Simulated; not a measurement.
# NClYRu2Ge2, a composed functional: a self-consistent calculation at fixed positions

Program: an electronic-structure code (development build), plane waves with its own PAW datasets. The cell is a stack of two films. It was generated, and needn't be a real material.

## Input

Lengths are in Å, energies in eV and positions fractional. Keys for the starting density, mixing and convergence are left out.

```yaml
crystal:
  lattice:
    - [4.056276, -0.113293, 0.025389]
    - [-0.135765, 4.850715, -0.159915]
    - [0.049604, -0.260718, 7.898354]
  atoms:
    - { symbol: "N", position: [0.257764, 0.668483, 0.191413] }
    - { symbol: Cl, position: [0.757169, 0.157418, 0.178242] }
    - { symbol: "Y", position: [0.249382, 0.119136, 0.4803] }
    - { symbol: Ru, position: [0.277896, 0.592771, 0.771973], spin: 2.0 }
    - { symbol: Ru, position: [0.776619, 0.099649, 0.759843], spin: 2.0 }
    - { symbol: Ge, position: [0.75159, 0.598579, 0.629026] }
    - { symbol: Ge, position: [0.25612, 0.097571, 0.894141] }
kpoints:
  mp_grid: { grid: [5, 4, 3], shift: [0.5, 0.5, 0.0] }
magnetization:
  spin_polarized: true
scf:
  occupations: { method: fermi_dirac, width: 0.0476 }
hamiltonian:
  pseudopotentials: { kind: paw }
  xc: { exchange: { pbe: 0.1, b88: 0.9 }, correlation: lda }
basis:
  ecutwfc: 420
```

## Result

- Free energy: -25959.7236 eV per cell, -3708.5319 eV per atom (its zero depends on the PAW datasets)
- Energy extrapolated to zero smearing: -25959.7085 eV per cell
- Valence electrons: 83
- k-points at the start of the run: 30
- Spin: collinear
- Total spin moment of the cell: about -2.4 μB

Electrons near each atom are the smooth valence density's integral over a sphere (radii in Å: N 1.02, Cl 1.28, Y 1.40, Ru 1.40, Ge 1.40). The spheres may overlap, only waves up to 11 Å⁻¹ are summed, and the values aren't ionic charges. The spin moments are the program's own, from other spheres that don't overlap.

| Atom | Electrons | Spin moment, μB |
|---|---|---|
| N 1 | 4.19 | -2.17 |
| Cl 2 | 6.17 | -0.11 |
| Y 3 | 8.69 | 0.01 |
| Ru 4 | 15.28 | -0.03 |
| Ru 5 | 15.40 | 0.03 |
| Ge 6 | 13.39 | 0.00 |
| Ge 7 | 13.29 | 0.00 |

Long-wave Fourier components of the smooth valence density, as its integral over the cell times exp(-iG·r), in electrons:

| h k l | d, Å | Re | Im |
|---|---|---|---|
| 0 0 1 | 7.885 | -0.69 | 35.6 |
| 0 1 0 | 4.837 | 6.17 | -6.40 |
| 0 1 -1 | 4.249 | 9.36 | -2.47 |
| 1 0 0 | 4.051 | -0.34 | -5.76 |
| 0 1 1 | 4.008 | 6.94 | -7.10 |
| 0 0 2 | 3.943 | -20.6 | -0.73 |
| 1 0 1 | 3.618 | -2.04 | -9.93 |
| 1 0 -1 | 3.589 | 0.92 | -9.42 |
| 1 -1 0 | 3.194 | 0.33 | 2.13 |
| 0 1 -2 | 3.159 | -4.84 | -20.2 |
| 1 1 0 | 3.025 | 4.65 | -2.15 |
| 1 -1 1 | 3.014 | -10.0 | 10.1 |
| 0 1 2 | 2.963 | 16.5 | 10.0 |
| 1 -1 -1 | 2.909 | -2.40 | 1.92 |

This state isn't known to be the ground state.
